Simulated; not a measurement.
# Li2V4O8, PBE +U: a self-consistent calculation at fixed positions

Program: an electronic-structure code (development build), plane waves with its own PAW datasets. The cell is a known structure type with other elements put in, at an estimated volume. It was generated, and needn't be a real material.

## Input

Lengths are in Å, energies in eV and positions fractional. Keys for the starting density, mixing and convergence are left out.

```yaml
crystal:
  lattice:
    - [0.0, 4.11530316, 4.11530316]
    - [4.11530316, 0.0, 4.11530316]
    - [4.11530316, 4.11530316, 0.0]
  atoms:
    - { symbol: Li, position: [0.0, 0.0, 0.0] }
    - { symbol: Li, position: [0.25, 0.25, 0.25] }
    - { symbol: V, position: [0.625, 0.625, 0.625], spin: 2.0 }
    - { symbol: V, position: [0.125, 0.625, 0.625], spin: 2.0 }
    - { symbol: V, position: [0.625, 0.625, 0.125], spin: 2.0 }
    - { symbol: V, position: [0.625, 0.125, 0.625], spin: 2.0 }
    - { symbol: O, position: [0.3876, 0.3876, 0.3876] }
    - { symbol: O, position: [0.4128, 0.8624, 0.8624] }
    - { symbol: O, position: [0.3876, 0.3876, 0.8372] }
    - { symbol: O, position: [0.8624, 0.4128, 0.8624] }
    - { symbol: O, position: [0.8372, 0.3876, 0.3876] }
    - { symbol: O, position: [0.8624, 0.8624, 0.8624] }
    - { symbol: O, position: [0.3876, 0.8372, 0.3876] }
    - { symbol: O, position: [0.8624, 0.8624, 0.4128] }
kpoints:
  mp_grid: { grid: [4, 4, 4], shift: [0.0, 0.0, 0.0] }
magnetization:
  spin_polarized: true
scf:
  occupations: { method: fermi_dirac, width: 0.0108 }
hamiltonian:
  pseudopotentials: { kind: paw }
  xc: pbe
  hubbard:
    projectors: all-electron-ortho-atomic
    sites: [{ species: V, l: d, u_eff: 2.63 }]
basis:
  ecutwfc: 420
```

## Result

- Free energy: -16602.2478 eV per cell, -1185.8748 eV per atom (its zero depends on the PAW datasets)
- Energy extrapolated to zero smearing: -16602.2478 eV per cell
- Valence electrons: 106
- k-points at the start of the run: 36 (the crystal's symmetry wasn't imposed)
- Spin: collinear
- Total spin moment of the cell: about 6.0 μB

Electrons near each atom are the smooth valence density's integral over a sphere (radii in Å: Li 1.40, V 1.40, O 0.95). The spheres may overlap, only waves up to 11 Å⁻¹ are summed, and the values aren't ionic charges. The spin moments are the program's own, from other spheres that don't overlap.

| Atom | Electrons | Spin moment, μB |
|---|---|---|
| Li 1 | 3.59 | 0.01 |
| Li 2 | 3.59 | 0.01 |
| V 3 | 13.24 | 1.21 |
| V 4 | 13.21 | 1.11 |
| V 5 | 13.24 | 1.21 |
| V 6 | 13.24 | 1.21 |
| O 7 | 5.79 | -0.02 |
| O 8 | 5.79 | -0.01 |
| O 9 | 5.79 | -0.02 |
| O 10 | 5.79 | -0.02 |
| O 11 | 5.79 | -0.01 |
| O 12 | 5.79 | -0.02 |
| O 13 | 5.79 | -0.02 |
| O 14 | 5.79 | -0.02 |

Long-wave Fourier components of the smooth valence density, as its integral over the cell times exp(-iG·r), in electrons:

| h k l | d, Å | Re | Im |
|---|---|---|---|
| 0 0 1 | 4.752 | -16.0 | 16.0 |
| 0 1 0 | 4.752 | -16.0 | 16.0 |
| 1 0 0 | 4.752 | -16.0 | 16.0 |
| 1 1 1 | 4.752 | -16.0 | -16.0 |
| 0 1 1 | 4.115 | 0.00 | 0.04 |
| 1 0 1 | 4.115 | 0.00 | -0.04 |
| 1 1 0 | 4.115 | 0.00 | -0.04 |
| 0 1 -1 | 2.910 | 4.72 | 0.00 |
| 1 0 -1 | 2.910 | 4.77 | 0.00 |
| 1 1 2 | 2.910 | 4.72 | 0.00 |
| 1 2 1 | 2.910 | 4.72 | 0.00 |
| 1 -1 0 | 2.910 | 4.77 | 0.00 |
| 2 1 1 | 2.910 | 4.77 | 0.00 |
| 0 1 2 | 2.482 | 10.8 | 10.8 |

This state isn't known to be the ground state.
